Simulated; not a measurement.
# Cd6Tm2, r2SCAN: a self-consistent calculation at fixed positions

Program: an electronic-structure code (development build), plane waves with its own PAW datasets. The cell is strained, with displaced atoms. It was generated, and needn't be a real material.

## Input

Lengths are in Å, energies in eV and positions fractional. Keys for the starting density, mixing and convergence are left out.

```yaml
crystal:
  lattice:
    - [3.47484, 5.186355, -0.011706]
    - [3.465555, -5.180144, 0.007495]
    - [0.002842, 0.008672, -4.679352]
  atoms:
    - { symbol: Cd, position: [0.814002, 0.163801, 0.74252], spin: 0.0 }
    - { symbol: Cd, position: [0.166797, 0.816267, 0.245905], spin: 0.0 }
    - { symbol: Cd, position: [0.313804, 0.126736, 0.733063], spin: 0.0 }
    - { symbol: Cd, position: [0.692513, 0.879922, 0.24392], spin: 0.0 }
    - { symbol: Cd, position: [0.105661, 0.305265, 0.230483], spin: 0.0 }
    - { symbol: Cd, position: [0.88794, 0.698632, 0.762898], spin: 0.0 }
    - { symbol: Tm, position: [0.357687, 0.61293, 0.742605], spin: 2.0 }
    - { symbol: Tm, position: [0.630895, 0.36868, 0.256014], spin: 2.0 }
kpoints:
  mp_grid: { grid: [3, 3, 4], shift: [0.0, 0.5, 0.0] }
magnetization:
  spin_polarized: true
scf:
  occupations: { method: fermi_dirac }
hamiltonian:
  pseudopotentials: { kind: paw }
  xc: r2scan
basis:
  ecutwfc: 500
```

## Result

- Free energy: -75456.7633 eV per cell, -9432.0954 eV per atom (its zero depends on the PAW datasets)
- Energy extrapolated to zero smearing: -75456.6474 eV per cell
- Valence electrons: 166
- k-points at the start of the run: 19
- Spin: collinear
- Total spin moment of the cell: about 3.3 μB

Electrons near each atom are the smooth valence density's integral over a sphere (radii in Å: Cd 1.40, Tm 1.40). The spheres may overlap, only waves up to 11 Å⁻¹ are summed, and the values aren't ionic charges. The spin moments are the program's own, from other spheres that don't overlap.

| Atom | Electrons | Spin moment, μB |
|---|---|---|
| Cd 1 | 18.89 | 0.00 |
| Cd 2 | 18.88 | 0.00 |
| Cd 3 | 18.92 | 0.00 |
| Cd 4 | 18.93 | 0.00 |
| Cd 5 | 18.94 | 0.00 |
| Cd 6 | 18.93 | 0.00 |
| Tm 7 | 20.84 | 1.61 |
| Tm 8 | 20.84 | 1.61 |

Long-wave Fourier components of the smooth valence density, as its integral over the cell times exp(-iG·r), in electrons:

| h k l | d, Å | Re | Im |
|---|---|---|---|
| 1 0 0 | 5.772 | 3.59 | 0.81 |
| 0 1 0 | 5.762 | 0.81 | -1.06 |
| 1 -1 0 | 5.183 | 2.59 | 0.49 |
| 0 0 1 | 4.679 | 0.29 | -0.04 |
| 1 0 1 | 3.640 | 11.9 | -0.72 |
| 0 1 -1 | 3.634 | 3.63 | 1.77 |
| 0 1 1 | 3.631 | -5.39 | 2.00 |
| 1 0 -1 | 3.629 | -4.48 | 2.37 |
| 1 -1 1 | 3.480 | -1.97 | 3.29 |
| 1 1 0 | 3.470 | 10.7 | 7.68 |
| 1 -1 -1 | 3.467 | 3.72 | -0.16 |
| 2 -1 0 | 3.095 | -5.88 | 0.52 |
| 1 -2 0 | 3.091 | -6.11 | -0.75 |
| 2 0 0 | 2.886 | -33.8 | -1.24 |

This state isn't known to be the ground state. An open f shell has many self-consistent states, and a run often ends in a higher one.
